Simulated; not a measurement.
# La6Si8I2, a composed functional: a self-consistent calculation at fixed positions

Program: an electronic-structure code (development build), plane waves with its own PAW datasets. The cell is a known structure type with other elements put in, at an estimated volume. It was generated, and needn't be a real material.

## Input

Lengths are in Å, energies in eV and positions fractional. Keys for the starting density, mixing and convergence are left out.

```yaml
crystal:
  lattice:
    - [-4.219176, 4.219176, 5.849856]
    - [4.219176, -4.219176, 5.849856]
    - [4.219176, 4.219176, -5.849856]
  atoms:
    - { symbol: La, position: [0.25, 0.25, 0.0] }
    - { symbol: La, position: [0.75, 0.75, 0.0] }
    - { symbol: La, position: [0.66103, 0.83897, 0.5] }
    - { symbol: La, position: [0.83897, 0.33897, 0.17794] }
    - { symbol: La, position: [0.33897, 0.16103, 0.5] }
    - { symbol: La, position: [0.16103, 0.66103, 0.82206] }
    - { symbol: Si, position: [0.34241, 0.55607, 0.5] }
    - { symbol: Si, position: [0.55607, 0.05607, 0.21366] }
    - { symbol: Si, position: [0.05607, 0.84241, 0.5] }
    - { symbol: Si, position: [0.84241, 0.34241, 0.78634] }
    - { symbol: Si, position: [0.15759, 0.65759, 0.21366] }
    - { symbol: Si, position: [0.94393, 0.15759, 0.5] }
    - { symbol: Si, position: [0.44393, 0.94393, 0.78634] }
    - { symbol: Si, position: [0.65759, 0.44393, 0.5] }
    - { symbol: I, position: [0.0, 0.0, 0.0] }
    - { symbol: I, position: [0.5, 0.5, 0.0] }
kpoints:
  mp_grid: { grid: [3, 3, 3], shift: [0.5, 0.5, 0.5] }
magnetization:
  spin_polarized: false
scf:
  occupations: { method: methfessel_paxton, width: 0.0336 }
  lower_state_search: "off"
hamiltonian:
  pseudopotentials: { kind: paw }
  xc: { exchange: r2scan, correlation: pbe }
basis:
  ecutwfc: 500
```

## Result

- Free energy: -57761.6031 eV per cell, -3610.1002 eV per atom (its zero depends on the PAW datasets)
- Energy extrapolated to zero smearing: -57761.6026 eV per cell
- Valence electrons: 132
- k-points at the start of the run: 6
- Spin: not polarised

Electrons near each atom are the smooth valence density's integral over a sphere (radii in Å: La 1.40, Si 1.40, I 1.40). The spheres may overlap, only waves up to 11 Å⁻¹ are summed, and the values aren't ionic charges.

| Atom | Electrons |
|---|---|
| La 1 | 8.29 |
| La 2 | 8.29 |
| La 3 | 8.16 |
| La 4 | 8.16 |
| La 5 | 8.16 |
| La 6 | 8.16 |
| Si 7 | 3.09 |
| Si 8 | 3.09 |
| Si 9 | 3.09 |
| Si 10 | 3.09 |
| Si 11 | 3.09 |
| Si 12 | 3.09 |
| Si 13 | 3.09 |
| Si 14 | 3.09 |
| I 15 | 15.36 |
| I 16 | 15.36 |

Long-wave Fourier components of the smooth valence density, as its integral over the cell times exp(-iG·r), in electrons:

| h k l | d, Å | Re | Im |
|---|---|---|---|
| 0 0 1 | 5.967 | 27.2 | 0.00 |
| 1 -1 0 | 5.967 | 27.2 | 0.00 |
| 1 1 -1 | 5.850 | 26.3 | 0.00 |
| 1 -1 1 | 4.219 | 23.1 | 0.00 |
| 1 -1 -1 | 4.219 | 23.1 | 0.00 |
| 0 2 -1 | 4.177 | 11.0 | 0.00 |
| 1 1 0 | 4.177 | 11.0 | 0.00 |
| 1 1 -2 | 4.177 | 11.0 | 0.00 |
| 2 0 -1 | 4.177 | 11.0 | 0.00 |
| 0 1 1 | 3.591 | -12.4 | 0.00 |
| 0 1 -2 | 3.591 | 12.4 | 0.00 |
| 1 0 1 | 3.591 | 12.4 | 0.00 |
| 1 0 -2 | 3.591 | -12.4 | 0.00 |
| 1 -2 0 | 3.591 | 12.4 | 0.00 |

This state isn't known to be the ground state.
